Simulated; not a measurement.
# O6Ge2Cu2, PBE +U: a self-consistent calculation at fixed positions

Program: an electronic-structure code (development build), plane waves with its own PAW datasets. The cell is strained, with displaced atoms. It was generated, and needn't be a real material.

## Input

Lengths are in Å, energies in eV and positions fractional. Keys for the starting density, mixing and convergence are left out.

```yaml
crystal:
  lattice:
    - [4.78099, 0.161662, 0.028794]
    - [0.284673, 8.374525, 0.130544]
    - [0.017606, 0.045328, 2.850737]
  atoms:
    - { symbol: O, position: [0.8923, 0.234894, 0.978356] }
    - { symbol: O, position: [0.128578, 0.770577, 0.942113] }
    - { symbol: O, position: [0.265683, 0.08443, 0.509271] }
    - { symbol: O, position: [0.719267, 0.910484, 0.587804] }
    - { symbol: O, position: [0.303136, 0.404105, 0.531897] }
    - { symbol: O, position: [0.737387, 0.562163, 0.487415] }
    - { symbol: Ge, position: [0.088968, 0.243292, 0.496946] }
    - { symbol: Ge, position: [0.872053, 0.727561, 0.500621] }
    - { symbol: Cu, position: [0.489948, 0.006724, 0.922822] }
    - { symbol: Cu, position: [0.459479, 0.514514, 0.008297] }
kpoints:
  mp_grid: { grid: [4, 2, 6], shift: [0.0, 0.0, 0.0] }
magnetization:
  spin_polarized: true
scf:
  occupations: { method: fermi_dirac, width: 0.0217 }
hamiltonian:
  pseudopotentials: { kind: paw }
  xc: pbe
  hubbard:
    projectors: all-electron-ortho-atomic
    sites: [{ species: Cu, l: d, u_eff: 3.09 }]
basis:
  ecutwfc: 420
```

## Result

- Free energy: -25235.3009 eV per cell, -2523.5301 eV per atom (its zero depends on the PAW datasets)
- Energy extrapolated to zero smearing: -25235.3009 eV per cell
- Valence electrons: 102
- k-points at the start of the run: 28
- Spin: collinear
- Total spin moment of the cell: about 0.0 μB

Electrons near each atom are the smooth valence density's integral over a sphere (radii in Å: O 0.95, Ge 1.40, Cu 1.40). The spheres may overlap, only waves up to 11 Å⁻¹ are summed, and the values aren't ionic charges. The spin moments are the program's own, from other spheres that don't overlap.

| Atom | Electrons | Spin moment, μB |
|---|---|---|
| O 1 | 5.91 | 0.00 |
| O 2 | 5.64 | -0.01 |
| O 3 | 6.12 | -0.10 |
| O 4 | 5.96 | -0.12 |
| O 5 | 5.82 | 0.15 |
| O 6 | 5.92 | 0.09 |
| Ge 7 | 16.28 | 0.00 |
| Ge 8 | 15.36 | 0.00 |
| Cu 9 | 20.08 | -0.59 |
| Cu 10 | 19.05 | 0.65 |

Long-wave Fourier components of the smooth valence density, as the integral over the cell of the density times exp(-iG·r), in electrons:

| h k l | d, Å | Re | Im |
|---|---|---|---|
| 0 1 0 | 8.357 | -0.10 | -0.17 |
| 1 0 0 | 4.772 | -10.8 | -3.44 |
| 1 1 0 | 4.270 | -16.4 | -1.80 |
| 0 2 0 | 4.178 | 10.8 | -6.52 |
| 1 -1 0 | 4.029 | 16.4 | 2.97 |
| 1 2 0 | 3.255 | -50.7 | -4.63 |
| 1 -2 0 | 3.044 | -51.7 | -4.13 |
| 0 0 1 | 2.850 | -0.17 | 11.0 |
| 0 3 0 | 2.786 | -1.03 | 2.68 |
| 0 1 1 | 2.723 | -0.41 | 10.6 |
| 0 1 -1 | 2.672 | 2.00 | -7.54 |
| 1 3 0 | 2.480 | -10.0 | 4.13 |
| 1 0 1 | 2.458 | -29.1 | -10.2 |
| 1 0 -1 | 2.435 | -29.0 | -0.57 |

This state isn't known to be the ground state.
